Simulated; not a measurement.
# Au2Sb2La2, r2SCANh: a self-consistent calculation at fixed positions

Program: an electronic-structure code (development build), plane waves with its own PAW datasets. The cell is a crystal's, with a point defect. It was generated, and needn't be a real material.

## Input

Lengths are in Å, energies in eV and positions fractional. Keys for the starting density, mixing and convergence are left out.

```yaml
crystal:
  lattice:
    - [4.335762, -0.093561, 0.025147]
    - [-0.093561, 4.421015, -0.015917]
    - [0.043384, -0.027462, 7.418728]
  atoms:
    - { symbol: Au, position: [0.775769, 0.238595, 0.010417] }
    - { symbol: Sb, position: [0.265597, 0.746842, 0.00203] }
    - { symbol: La, position: [0.266858, 0.266295, 0.215493] }
    - { symbol: La, position: [0.728999, 0.759185, 0.771446] }
    - { symbol: Sb, position: [0.236305, 0.251879, 0.64884] }
    - { symbol: Au, position: [0.75442, 0.750108, 0.362573] }
kpoints:
  mp_grid: { grid: [3, 2, 1], shift: [0, 0, 0] }
magnetization:
  spin_polarized: false
scf:
  occupations: { method: fermi_dirac }
hamiltonian:
  pseudopotentials: { kind: paw }
  xc: r2scanh
basis:
  ecutwfc: 500
```

## Result

The hybrid ran on the mesh above. Its free energy and density were then corrected to a 4×4×3 mesh, by adding the change that an r2SCAN run showed between the two meshes.

- Free energy: -51851.6674 eV per cell, -8641.9446 eV per atom (its zero depends on the PAW datasets)
- Valence electrons: 90
- k-points at the start of the run: 4
- Spin: not polarised

Electrons near each atom are the smooth valence density's integral over a sphere (radii in Å: Au 1.40, Sb 1.40, La 1.40). The spheres may overlap, only waves up to 11 Å⁻¹ are summed, and the values aren't ionic charges.

| Atom | Electrons |
|---|---|
| Au 1 | 18.25 |
| Sb 2 | 13.64 |
| La 3 | 8.59 |
| La 4 | 8.55 |
| Sb 5 | 13.17 |
| Au 6 | 17.85 |

Long-wave Fourier components of the smooth valence density, as its integral over the cell times exp(-iG·r), in electrons:

| h k l | d, Å | Re | Im |
|---|---|---|---|
| 0 0 1 | 7.418 | 14.7 | -3.51 |
| 0 1 0 | 4.418 | 0.42 | 0.19 |
| 1 0 0 | 4.333 | 1.11 | 7.02 |
| 0 1 -1 | 3.807 | -6.54 | -7.28 |
| 0 1 1 | 3.784 | 8.11 | -5.82 |
| 1 0 1 | 3.760 | 9.02 | 0.05 |
| 1 0 -1 | 3.723 | -8.71 | -0.23 |
| 0 0 2 | 3.709 | 8.62 | 0.67 |
| 1 -1 0 | 3.162 | 8.97 | 5.32 |
| 1 1 0 | 3.029 | -7.96 | -1.57 |
| 1 -1 1 | 2.922 | -32.5 | 2.55 |
| 1 -1 -1 | 2.894 | -29.3 | 4.41 |
| 0 1 -2 | 2.850 | 23.9 | -2.26 |
| 1 0 2 | 2.834 | -18.9 | 2.45 |

This state isn't known to be the ground state.
